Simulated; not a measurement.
# Pt4Si4Gd2NdBi2O4Cl, PBE: a self-consistent calculation at fixed positions

Program: an electronic-structure code (development build), plane waves with its own PAW datasets. The cell is a stack of two films. It was generated, and needn't be a real material.

## Input

Lengths are in Å, energies in eV and positions fractional. Keys for the starting density, mixing and convergence are left out.

```yaml
crystal:
  lattice:
    - [9.431093, 0.036817, -0.17017]
    - [0.015844, 4.104502, -0.023309]
    - [-0.152508, -0.048542, 8.570317]
  atoms:
    - { symbol: Pt, position: [0.32814, 0.901015, 0.145093] }
    - { symbol: Pt, position: [0.343428, 0.373074, 0.390831] }
    - { symbol: Si, position: [0.824212, 0.889687, 0.126778] }
    - { symbol: Si, position: [0.825574, 0.420876, 0.404518] }
    - { symbol: Pt, position: [0.706003, 0.88882, 0.392405] }
    - { symbol: Pt, position: [0.959637, 0.384319, 0.136759] }
    - { symbol: Si, position: [0.454865, 0.902761, 0.40252] }
    - { symbol: Si, position: [0.19731, 0.395714, 0.140825] }
    - { symbol: Gd, position: [0.082109, 0.89164, 0.391529] }
    - { symbol: Gd, position: [0.584257, 0.396559, 0.147297] }
    - { symbol: Nd, position: [0.941316, 0.345354, 0.661051] }
    - { symbol: Bi, position: [0.633761, 0.853958, 0.87641] }
    - { symbol: Bi, position: [0.21807, 0.869365, 0.871519] }
    - { symbol: O, position: [0.777798, 0.898498, 0.653623] }
    - { symbol: O, position: [0.754547, 0.381889, 0.878765] }
    - { symbol: O, position: [0.095718, 0.875751, 0.660692] }
    - { symbol: O, position: [0.093104, 0.370673, 0.883639] }
    - { symbol: Cl, position: [0.422642, 0.382139, 0.650914] }
kpoints:
  mp_grid: { grid: [2, 5, 2], shift: [0.5, 0.5, 0.5] }
magnetization:
  spin_polarized: false
scf:
  occupations: { method: fermi_dirac }
  lower_state_search: "off"
hamiltonian:
  pseudopotentials: { kind: paw }
  xc: pbe
basis:
  ecutwfc: 420
```

## Result

- Free energy: -106762.6581 eV per cell, -5931.2588 eV per atom (its zero depends on the PAW datasets)
- Energy extrapolated to zero smearing: -106761.5285 eV per cell
- Valence electrons: 199
- k-points at the start of the run: 10
- Spin: not polarised

Electrons near each atom are the smooth valence density's integral over a sphere (radii in Å: Pt 1.40, Si 1.40, Gd 1.40, Nd 1.40, Bi 1.40, O 0.95, Cl 1.28). The spheres may overlap, only waves up to 11 Å⁻¹ are summed, and the values aren't ionic charges.

| Atom | Electrons |
|---|---|
| Pt 1 | 17.33 |
| Pt 2 | 17.36 |
| Si 3 | 3.53 |
| Si 4 | 3.89 |
| Pt 5 | 17.26 |
| Pt 6 | 17.21 |
| Si 7 | 3.93 |
| Si 8 | 3.94 |
| Gd 9 | 15.89 |
| Gd 10 | 15.90 |
| Nd 11 | 11.66 |
| Bi 12 | 12.78 |
| Bi 13 | 12.85 |
| O 14 | 5.52 |
| O 15 | 5.53 |
| O 16 | 5.68 |
| O 17 | 5.59 |
| Cl 18 | 6.26 |

Long-wave Fourier components of the smooth valence density, as its integral over the cell times exp(-iG·r), in electrons:

| h k l | d, Å | Re | Im |
|---|---|---|---|
| 1 0 0 | 9.426 | 5.98 | -2.92 |
| 0 0 1 | 8.566 | 2.01 | -27.2 |
| 1 0 -1 | 6.455 | 0.91 | -13.2 |
| 1 0 1 | 6.229 | -13.6 | 11.9 |
| 2 0 0 | 4.713 | -9.49 | -7.86 |
| 0 0 2 | 4.283 | -9.13 | 8.52 |
| 2 0 -1 | 4.193 | -10.7 | -5.90 |
| 0 1 0 | 4.104 | 6.46 | 2.94 |
| 2 0 1 | 4.068 | 9.76 | -14.7 |
| 1 0 -2 | 3.953 | -6.06 | 6.64 |
| 1 0 2 | 3.848 | 2.68 | -6.30 |
| 1 1 0 | 3.773 | 2.05 | -10.0 |
| 1 -1 0 | 3.753 | -3.02 | -1.73 |
| 0 1 -1 | 3.717 | -4.99 | -7.91 |

This state isn't known to be the ground state.
